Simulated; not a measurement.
# As4Te6, PBE: a self-consistent calculation at fixed positions

Program: an electronic-structure code (development build), plane waves with its own PAW datasets. The cell is strained, with displaced atoms. It was generated, and needn't be a real material.

## Input

Lengths are in Å, energies in eV and positions fractional. Keys for the starting density, mixing and convergence are left out.

```yaml
crystal:
  lattice:
    - [0.025383, 4.112959, -0.00349]
    - [7.283109, -2.01116, 0.008874]
    - [0.877712, 0.014075, -9.954896]
  atoms:
    - { symbol: As, position: [0.721917, 0.220542, 0.544042] }
    - { symbol: As, position: [0.414549, 0.80472, 0.456637] }
    - { symbol: As, position: [0.298497, 0.416046, 0.860398] }
    - { symbol: As, position: [0.814784, 0.604339, 0.127758] }
    - { symbol: Te, position: [0.013097, 0.069816, 0.705775] }
    - { symbol: Te, position: [0.011037, 0.94979, 0.252817] }
    - { symbol: Te, position: [0.680598, 0.534402, 0.673183] }
    - { symbol: Te, position: [0.29279, 0.451468, 0.315299] }
    - { symbol: Te, position: [0.289466, 0.769911, 0.97622] }
    - { symbol: Te, position: [0.646318, 0.231299, 0.055243] }
kpoints:
  mp_grid: { grid: [5, 3, 2], shift: [0.0, 0.0, 0.5] }
magnetization:
  spin_polarized: false
scf:
  occupations: { method: methfessel_paxton, width: 0.1217 }
  lower_state_search: "off"
hamiltonian:
  pseudopotentials: { kind: paw }
  xc: pbe
basis:
  ecutwfc: 420
```

## Result

- Free energy: -61301.7006 eV per cell, -6130.1701 eV per atom (its zero depends on the PAW datasets)
- Energy extrapolated to zero smearing: -61301.7006 eV per cell
- Valence electrons: 156
- k-points at the start of the run: 15
- Spin: not polarised

Electrons near each atom are the smooth valence density's integral over a sphere (radii in Å: As 1.40, Te 1.40). The spheres may overlap, only waves up to 11 Å⁻¹ are summed, and the values aren't ionic charges.

| Atom | Electrons |
|---|---|
| As 1 | 13.87 |
| As 2 | 13.57 |
| As 3 | 13.91 |
| As 4 | 13.95 |
| Te 5 | 14.10 |
| Te 6 | 13.92 |
| Te 7 | 14.13 |
| Te 8 | 13.94 |
| Te 9 | 14.08 |
| Te 10 | 13.97 |

Long-wave Fourier components of the smooth valence density, as its integral over the cell times exp(-iG·r), in electrons:

| h k l | d, Å | Re | Im |
|---|---|---|---|
| 0 0 1 | 9.956 | 3.19 | -3.15 |
| 0 1 0 | 7.268 | -13.3 | -2.04 |
| 0 1 1 | 6.129 | 4.40 | 1.28 |
| 0 1 -1 | 5.641 | -24.7 | 7.18 |
| 0 0 2 | 4.978 | 1.18 | -12.1 |
| 0 1 2 | 4.284 | -3.99 | -0.04 |
| 1 0 0 | 3.970 | -5.64 | 0.68 |
| 0 1 -2 | 3.950 | 11.5 | 8.11 |
| 1 -1 0 | 3.945 | 4.10 | -0.12 |
| 1 0 1 | 3.720 | 0.60 | -10.9 |
| 1 -1 -1 | 3.695 | 3.75 | -19.6 |
| 1 0 -1 | 3.656 | 6.01 | -3.56 |
| 1 -1 1 | 3.640 | -7.15 | -8.69 |
| 0 2 0 | 3.634 | 2.63 | 1.77 |

This state isn't known to be the ground state.
